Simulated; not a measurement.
# Si2As2Ta2, PBE: a self-consistent calculation at fixed positions

Program: an electronic-structure code (development build), plane waves with its own PAW datasets. The cell is strained, with displaced atoms. It was generated, and needn't be a real material.

## Input

Lengths are in Å, energies in eV and positions fractional. Keys for the starting density, mixing and convergence are left out.

```yaml
crystal:
  lattice:
    - [3.592789, -0.003717, -0.019702]
    - [-0.003717, 3.586187, 0.017992]
    - [-0.044241, 0.040401, 8.036438]
  atoms:
    - { symbol: Si, position: [0.002977, 0.011465, 0.004646] }
    - { symbol: Si, position: [0.495537, 0.486874, 0.00447] }
    - { symbol: As, position: [0.474714, 0.997781, 0.61047] }
    - { symbol: As, position: [0.013329, 0.498175, 0.391612] }
    - { symbol: Ta, position: [0.50542, 0.994674, 0.251753] }
    - { symbol: Ta, position: [0.999189, 0.500755, 0.746231] }
kpoints:
  mp_grid: { grid: [5, 5, 3], shift: [0.0, 0.0, 0.0] }
magnetization:
  spin_polarized: false
scf:
  occupations: { method: fermi_dirac }
  lower_state_search: "off"
hamiltonian:
  pseudopotentials: { kind: paw }
  xc: pbe
basis:
  ecutwfc: 420
```

## Result

- Free energy: -30851.2688 eV per cell, -5141.8781 eV per atom (its zero depends on the PAW datasets)
- Energy extrapolated to zero smearing: -30851.2490 eV per cell
- Valence electrons: 64
- k-points at the start of the run: 38
- Spin: not polarised

Electrons near each atom are the smooth valence density's integral over a sphere (radii in Å: Si 1.40, As 1.40, Ta 1.40). The spheres may overlap, only waves up to 11 Å⁻¹ are summed, and the values aren't ionic charges.

| Atom | Electrons |
|---|---|
| Si 1 | 3.66 |
| Si 2 | 3.66 |
| As 3 | 14.17 |
| As 4 | 14.16 |
| Ta 5 | 11.19 |
| Ta 6 | 11.14 |

Long-wave Fourier components of the smooth valence density, as its integral over the cell times exp(-iG·r), in electrons:

| h k l | d, Å | Re | Im |
|---|---|---|---|
| 0 0 1 | 8.036 | -15.4 | -0.06 |
| 0 0 2 | 4.018 | -8.75 | -0.51 |
| 1 0 0 | 3.593 | 0.09 | -2.48 |
| 0 1 0 | 3.586 | 0.01 | 0.07 |
| 1 0 -1 | 3.293 | -0.99 | 0.81 |
| 0 1 1 | 3.287 | 0.22 | -1.22 |
| 1 0 1 | 3.266 | 0.47 | 2.94 |
| 0 1 -1 | 3.263 | 0.16 | 0.67 |
| 1 0 -2 | 2.693 | 0.95 | -18.5 |
| 0 1 2 | 2.689 | -0.02 | -18.3 |
| 0 0 3 | 2.679 | 10.6 | -0.28 |
| 1 0 2 | 2.664 | -0.43 | 17.0 |
| 0 1 -2 | 2.662 | -0.47 | 17.5 |
| 1 -1 0 | 2.541 | -26.9 | -0.13 |

This state isn't known to be the ground state.
